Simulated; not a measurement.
# CrSr15S16, PBE: a self-consistent calculation at fixed positions

Program: an electronic-structure code (development build), plane waves with its own PAW datasets. The cell is a crystal's, with a point defect. It was generated, and needn't be a real material.

## Input

Lengths are in Å, energies in eV and positions fractional. Keys for the starting density, mixing and convergence are left out.

```yaml
crystal:
  lattice:
    - [-6.0260541, 6.0260541, 6.0260541]
    - [6.0260541, -6.0260541, 6.0260541]
    - [6.0260541, 6.0260541, -6.0260541]
  atoms:
    - { symbol: Cr, position: [0.0, 0.0, 0.0], spin: 4.0 }
    - { symbol: Sr, position: [0.0, 0.25, 0.75] }
    - { symbol: Sr, position: [0.0, 0.5, 0.5] }
    - { symbol: Sr, position: [0.0, 0.75, 0.25] }
    - { symbol: Sr, position: [0.25, 0.0, 0.75] }
    - { symbol: Sr, position: [0.25, 0.25, 0.5] }
    - { symbol: Sr, position: [0.25, 0.5, 0.25] }
    - { symbol: Sr, position: [0.25, 0.75, 0.0] }
    - { symbol: Sr, position: [0.5, 0.0, 0.5] }
    - { symbol: Sr, position: [0.5, 0.25, 0.25] }
    - { symbol: Sr, position: [0.5, 0.5, 0.0] }
    - { symbol: Sr, position: [0.5, 0.75, 0.75] }
    - { symbol: Sr, position: [0.75, 0.0, 0.25] }
    - { symbol: Sr, position: [0.75, 0.25, 0.0] }
    - { symbol: Sr, position: [0.75, 0.5, 0.75] }
    - { symbol: Sr, position: [0.75, 0.75, 0.5] }
    - { symbol: S, position: [0.5, 0.5, 0.5] }
    - { symbol: S, position: [0.5, 0.75, 0.25] }
    - { symbol: S, position: [0.5, 0.0, 0.0] }
    - { symbol: S, position: [0.5, 0.25, 0.75] }
    - { symbol: S, position: [0.75, 0.5, 0.25] }
    - { symbol: S, position: [0.75, 0.75, 0.0] }
    - { symbol: S, position: [0.75, 0.0, 0.75] }
    - { symbol: S, position: [0.75, 0.25, 0.5] }
    - { symbol: S, position: [0.0, 0.5, 0.0] }
    - { symbol: S, position: [0.0, 0.75, 0.75] }
    - { symbol: S, position: [0.0, 0.0, 0.5] }
    - { symbol: S, position: [0.0, 0.25, 0.25] }
    - { symbol: S, position: [0.25, 0.5, 0.75] }
    - { symbol: S, position: [0.25, 0.75, 0.5] }
    - { symbol: S, position: [0.25, 0.0, 0.25] }
    - { symbol: S, position: [0.25, 0.25, 0.0] }
kpoints:
  mp_grid: { grid: [2, 2, 2], shift: [0.5, 0.5, 0.5] }
magnetization:
  spin_polarized: true
scf:
  occupations: { method: fermi_dirac, width: 0.0849 }
hamiltonian:
  pseudopotentials: { kind: paw }
  xc: pbe
basis:
  ecutwfc: 420
```

## Result

- Free energy: -71038.1564 eV per cell, -2219.9424 eV per atom (its zero depends on the PAW datasets)
- Energy extrapolated to zero smearing: -71038.1067 eV per cell
- Valence electrons: 260
- k-points at the start of the run: 2
- Spin: collinear

Electrons near each atom are the smooth valence density's integral over a sphere (radii in Å: Cr 1.40, Sr 1.40, S 1.32). The spheres may overlap, only waves up to 11 Å⁻¹ are summed, and the values aren't ionic charges. The spin moments are the program's own, from other spheres that don't overlap.

| Atom | Electrons | Spin moment, μB |
|---|---|---|
| Cr 1 | 12.51 | 3.89 |
| Sr 2 | 8.03 | 0.00 |
| Sr 3 | 8.04 | 0.00 |
| Sr 4 | 8.03 | 0.00 |
| Sr 5 | 8.03 | 0.00 |
| Sr 6 | 8.03 | 0.00 |
| Sr 7 | 8.03 | 0.00 |
| Sr 8 | 8.03 | 0.00 |
| Sr 9 | 8.04 | 0.00 |
| Sr 10 | 8.03 | 0.00 |
| Sr 11 | 8.04 | 0.00 |
| Sr 12 | 8.03 | 0.00 |
| Sr 13 | 8.03 | 0.00 |
| Sr 14 | 8.03 | 0.00 |
| Sr 15 | 8.03 | 0.00 |
| Sr 16 | 8.03 | 0.00 |
| S 17 | 5.37 | 0.00 |
| S 18 | 5.37 | 0.00 |
| S 19 | 5.37 | 0.00 |
| S 20 | 5.37 | 0.00 |
| S 21 | 5.37 | 0.00 |
| S 22 | 5.32 | -0.03 |
| S 23 | 5.32 | -0.03 |
| S 24 | 5.37 | 0.00 |
| S 25 | 5.37 | 0.00 |
| S 26 | 5.32 | -0.03 |
| S 27 | 5.37 | 0.00 |
| S 28 | 5.32 | -0.03 |
| S 29 | 5.37 | 0.00 |
| S 30 | 5.37 | 0.00 |
| S 31 | 5.32 | -0.03 |
| S 32 | 5.32 | -0.03 |

Long-wave Fourier components of the smooth valence density, as its integral over the cell times exp(-iG·r), in electrons:

| h k l | d, Å | Re | Im |
|---|---|---|---|
| 0 0 1 | 8.522 | 4.30 | 0.00 |
| 0 1 0 | 8.522 | 4.30 | 0.00 |
| 0 1 -1 | 8.522 | 4.30 | 0.00 |
| 1 0 0 | 8.522 | 4.30 | 0.00 |
| 1 0 -1 | 8.522 | 4.30 | 0.00 |
| 1 -1 0 | 8.522 | 4.30 | 0.00 |
| 1 1 -1 | 6.026 | 4.42 | 0.00 |
| 1 -1 1 | 6.026 | 4.42 | 0.00 |
| 1 -1 -1 | 6.026 | 4.42 | 0.00 |
| 0 1 1 | 4.920 | 4.63 | 0.00 |
| 0 1 -2 | 4.920 | 4.63 | 0.00 |
| 0 2 -1 | 4.920 | 4.63 | 0.00 |
| 1 0 1 | 4.920 | 4.63 | 0.00 |
| 1 0 -2 | 4.920 | 4.63 | 0.00 |

This state isn't known to be the ground state.
